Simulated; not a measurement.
# H, PBE: a self-consistent calculation at fixed positions

Program: an electronic-structure code (development build), plane waves with its own PAW datasets. The system is an isolated atom, molecule or cluster in a periodic box.

## Input

Lengths are in Å, energies in eV and positions fractional. Keys for the starting density, mixing and convergence are left out.

```yaml
crystal:
  lattice:
    - [6.986488, 0.0, 0.0]
    - [0.0, 8.107106, 0.0]
    - [0.0, 0.0, 8.393515]
  atoms:
    - { symbol: H, position: [0.112442, 0.564102, 0.710865] }
kpoints:
  mp_grid: { grid: [1, 1, 1], shift: [0.0, 0.0, 0.0] }
magnetization:
  spin_polarized: false
scf:
  occupations: { method: fermi_dirac }
  lower_state_search: "off"
hamiltonian:
  pseudopotentials: { kind: paw }
  xc: pbe
basis:
  ecutwfc: 420
```

## Result

- Free energy: -12.6289 eV per cell, -12.6289 eV per atom (its zero depends on the PAW datasets)
- Energy extrapolated to zero smearing: -12.5596 eV per cell
- Valence electrons: 1
- k-points at the start of the run: 1
- Spin: not polarised

Electrons near each atom are the smooth valence density's integral over a sphere (radii in Å: H 0.66). The spheres may overlap, only waves up to 11 Å⁻¹ are summed, and the values aren't ionic charges.

| Atom | Electrons |
|---|---|
| H 1 | 0.42 |

Long-wave Fourier components of the smooth valence density, as its integral over the cell times exp(-iG·r), in electrons:

| h k l | d, Å | Re | Im |
|---|---|---|---|
| 0 0 1 | 8.393 | -0.22 | 0.88 |
| 0 1 0 | 8.107 | -0.83 | 0.35 |
| 1 0 0 | 6.987 | 0.67 | -0.57 |
| 0 1 1 | 5.831 | -0.13 | -0.82 |
| 0 1 -1 | 5.831 | 0.50 | 0.66 |
| 1 0 1 | 5.370 | 0.36 | 0.72 |
| 1 0 -1 | 5.370 | -0.65 | -0.47 |
| 1 1 0 | 5.292 | -0.35 | 0.71 |
| 1 -1 0 | 5.292 | -0.76 | 0.24 |
| 1 1 1 | 4.477 | -0.56 | -0.48 |
| 1 1 -1 | 4.477 | 0.72 | 0.16 |
| 1 -1 1 | 4.477 | -0.04 | -0.73 |
| 1 -1 -1 | 4.477 | 0.38 | 0.63 |
| 0 0 2 | 4.197 | -0.62 | -0.34 |

This state isn't known to be the ground state.
